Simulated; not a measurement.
# Ga2La, PBEsol: a self-consistent calculation at fixed positions

Program: an electronic-structure code (development build), plane waves with its own PAW datasets. The cell is strained, with displaced atoms. It was generated, and needn't be a real material.

## Input

Lengths are in Å, energies in eV and positions fractional. Keys for the starting density, mixing and convergence are left out.

```yaml
crystal:
  lattice:
    - [4.360464, 0.120082, -0.198701]
    - [-2.076238, 3.817451, 0.12309]
    - [-0.203117, 0.028021, 4.575501]
  atoms:
    - { symbol: Ga, position: [0.337238, 0.668138, 0.50214] }
    - { symbol: Ga, position: [0.674915, 0.338937, 0.522149] }
    - { symbol: La, position: [0.0057, 0.01678, 0.005107] }
kpoints:
  mp_grid: { grid: [5, 5, 4], shift: [0.5, 0.0, 0.0] }
magnetization:
  spin_polarized: false
scf:
  occupations: { method: fermi_dirac }
  lower_state_search: "off"
hamiltonian:
  pseudopotentials: { kind: paw }
  xc: pbesol
basis:
  ecutwfc: 420
```

## Result

- Free energy: -13649.5440 eV per cell, -4549.8480 eV per atom (its zero depends on the PAW datasets)
- Energy extrapolated to zero smearing: -13649.5105 eV per cell
- Valence electrons: 37
- k-points at the start of the run: 51
- Spin: not polarised

Electrons near each atom are the smooth valence density's integral over a sphere (radii in Å: Ga 1.40, La 1.40). The spheres may overlap, only waves up to 11 Å⁻¹ are summed, and the values aren't ionic charges.

| Atom | Electrons |
|---|---|
| Ga 1 | 12.09 |
| Ga 2 | 12.10 |
| La 3 | 8.10 |

Long-wave Fourier components of the smooth valence density, as its integral over the cell times exp(-iG·r), in electrons:

| h k l | d, Å | Re | Im |
|---|---|---|---|
| 0 0 1 | 4.561 | -14.9 | 1.45 |
| 1 0 0 | 3.880 | -4.39 | 0.18 |
| 0 1 0 | 3.873 | -4.91 | -0.37 |
| 1 -1 0 | 3.702 | -4.78 | 0.54 |
| 1 0 -1 | 3.068 | 14.1 | 0.36 |
| 1 -1 -1 | 3.001 | 12.0 | 0.89 |
| 0 1 1 | 2.976 | 14.0 | -1.53 |
| 0 1 -1 | 2.929 | 11.9 | 0.17 |
| 1 0 1 | 2.855 | 11.1 | -1.11 |
| 1 -1 1 | 2.762 | 12.9 | -0.77 |
| 0 0 2 | 2.280 | 17.0 | -2.43 |
| 1 1 0 | 2.275 | 17.3 | -1.23 |
| 2 -1 0 | 2.171 | 16.5 | -0.73 |
| 1 -2 0 | 2.167 | 16.5 | 0.42 |

This state isn't known to be the ground state.
